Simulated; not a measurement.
# Pt2Sn4, a composed functional: a self-consistent calculation at fixed positions

Program: an electronic-structure code (development build), plane waves with its own PAW datasets. The cell is a known structure type with other elements put in, at an estimated volume, with no exact symmetry. It was generated, and needn't be a real material.

## Input

Lengths are in Å, energies in eV and positions fractional. Keys for the starting density, mixing and convergence are left out.

```yaml
crystal:
  lattice:
    - [-6.58836922, 3.2561713, 3.25782709]
    - [3.31784506, 0.03380293, 3.27134506]
    - [3.32982109, 3.30561836, 0.0218269]
  atoms:
    - { symbol: Pt, position: [0.990592, 0.026526, 0.016448] }
    - { symbol: Pt, position: [0.496338, 0.50045, 0.496563] }
    - { symbol: Sn, position: [0.117377, 0.396543, 0.352894] }
    - { symbol: Sn, position: [0.618255, 0.891517, 0.866649] }
    - { symbol: Sn, position: [0.366764, 0.166422, 0.082427] }
    - { symbol: Sn, position: [0.873336, 0.624472, 0.642644] }
kpoints:
  mp_grid: { grid: [3, 5, 5], shift: [0.0, 0.0, 0.5] }
magnetization:
  spin_polarized: false
scf:
  occupations: { method: fermi_dirac, width: 0.0731 }
  lower_state_search: "off"
hamiltonian:
  pseudopotentials: { kind: paw }
  xc: { exchange: { rpw86: 0.4, rpbe: 0.6 }, correlation: pbe }
basis:
  ecutwfc: 420
```

## Result

- Free energy: -49323.7012 eV per cell, -8220.6169 eV per atom (its zero depends on the PAW datasets)
- Energy extrapolated to zero smearing: -49323.6836 eV per cell
- Valence electrons: 92
- k-points at the start of the run: 38
- Spin: not polarised

Electrons near each atom are the smooth valence density's integral over a sphere (radii in Å: Pt 1.40, Sn 1.40). The spheres may overlap, only waves up to 11 Å⁻¹ are summed, and the values aren't ionic charges.

| Atom | Electrons |
|---|---|
| Pt 1 | 17.06 |
| Pt 2 | 17.03 |
| Sn 3 | 12.24 |
| Sn 4 | 12.23 |
| Sn 5 | 12.22 |
| Sn 6 | 12.24 |

Long-wave Fourier components of the smooth valence density, as its integral over the cell times exp(-iG·r), in electrons:

| h k l | d, Å | Re | Im |
|---|---|---|---|
| 1 0 0 | 7.562 | 0.40 | 0.30 |
| 1 -1 -1 | 4.005 | -1.57 | 4.06 |
| 0 0 1 | 3.965 | 2.99 | 0.61 |
| 0 1 0 | 3.935 | -2.42 | -3.52 |
| 0 1 1 | 3.826 | 25.3 | -3.23 |
| 1 0 -1 | 3.792 | 26.0 | 2.41 |
| 2 0 0 | 3.781 | 26.5 | 2.16 |
| 1 -1 0 | 3.774 | 25.6 | 3.45 |
| 2 -1 -1 | 3.309 | -12.2 | 0.81 |
| 1 0 1 | 3.284 | -10.9 | -4.31 |
| 1 1 0 | 3.262 | -11.3 | 1.95 |
| 1 1 1 | 3.025 | -1.51 | -3.34 |
| 2 0 -1 | 3.009 | 1.91 | 3.35 |
| 2 -1 0 | 3.004 | -2.29 | 0.44 |

This state isn't known to be the ground state.
